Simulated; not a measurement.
# Tl2Ga4Se4, PBE: a self-consistent calculation at fixed positions

Program: an electronic-structure code (development build), plane waves with its own PAW datasets. The cell is a known structure type with other elements put in, then strained and with its atoms displaced. It was generated, and needn't be a real material.

## Input

Lengths are in Å, energies in eV and positions fractional. Keys for the starting density, mixing and convergence are left out.

```yaml
crystal:
  lattice:
    - [0.159203, 7.164138, -0.042725]
    - [6.995253, 0.159203, -0.076696]
    - [3.633844, 3.693209, -5.369781]
  atoms:
    - { symbol: Tl, position: [0.005651, 0.086195, 0.910092] }
    - { symbol: Tl, position: [0.755999, 0.281084, 0.478847] }
    - { symbol: Ga, position: [0.599848, 0.435699, 0.149718] }
    - { symbol: Ga, position: [0.186922, 0.507065, 0.615532] }
    - { symbol: Ga, position: [0.196073, 0.385659, 0.183053] }
    - { symbol: Ga, position: [0.130773, 0.833518, 0.715816] }
    - { symbol: Se, position: [0.964479, 0.64944, 0.679237] }
    - { symbol: Se, position: [0.403947, 0.621396, 0.209823] }
    - { symbol: Se, position: [0.385974, 0.677832, 0.62878] }
    - { symbol: Se, position: [0.36001, 0.165675, 0.206694] }
kpoints:
  mp_grid: { grid: [3, 3, 4], shift: [0.5, 0.5, 0.0] }
magnetization:
  spin_polarized: false
scf:
  occupations: { method: fermi_dirac }
  lower_state_search: "off"
hamiltonian:
  pseudopotentials: { kind: paw }
  xc: pbe
basis:
  ecutwfc: 420
```

## Result

- Free energy: -59883.5963 eV per cell, -5988.3596 eV per atom (its zero depends on the PAW datasets)
- Energy extrapolated to zero smearing: -59883.5341 eV per cell
- Valence electrons: 142
- k-points at the start of the run: 19
- Spin: not polarised

Electrons near each atom are the smooth valence density's integral over a sphere (radii in Å: Tl 1.40, Ga 1.40, Se 1.40). The spheres may overlap, only waves up to 11 Å⁻¹ are summed, and the values aren't ionic charges.

| Atom | Electrons |
|---|---|
| Tl 1 | 11.34 |
| Tl 2 | 11.28 |
| Ga 3 | 12.85 |
| Ga 4 | 14.16 |
| Ga 5 | 12.95 |
| Ga 6 | 13.06 |
| Se 7 | 16.22 |
| Se 8 | 15.76 |
| Se 9 | 15.76 |
| Se 10 | 15.68 |

Long-wave Fourier components of the smooth valence density, as its integral over the cell times exp(-iG·r), in electrons:

| h k l | d, Å | Re | Im |
|---|---|---|---|
| 1 0 1 | 5.966 | -6.16 | 43.9 |
| 1 0 0 | 5.905 | 0.24 | -38.2 |
| 0 1 1 | 5.896 | -26.5 | -6.59 |
| 0 1 0 | 5.782 | -35.6 | 4.15 |
| 0 0 1 | 5.309 | -9.49 | -0.98 |
| 1 1 1 | 5.117 | -12.2 | 1.14 |
| 1 -1 0 | 4.892 | -0.95 | 4.64 |
| 1 1 2 | 3.728 | 27.5 | -10.8 |
| 1 1 0 | 3.642 | 24.2 | 11.2 |
| 1 -1 -1 | 3.611 | 23.6 | 16.5 |
| 1 -1 1 | 3.585 | 32.8 | -25.8 |
| 2 0 1 | 3.579 | 24.1 | 7.52 |
| 0 2 1 | 3.494 | 20.7 | -1.77 |
| 1 0 2 | 3.187 | -21.5 | 41.8 |

This state isn't known to be the ground state.
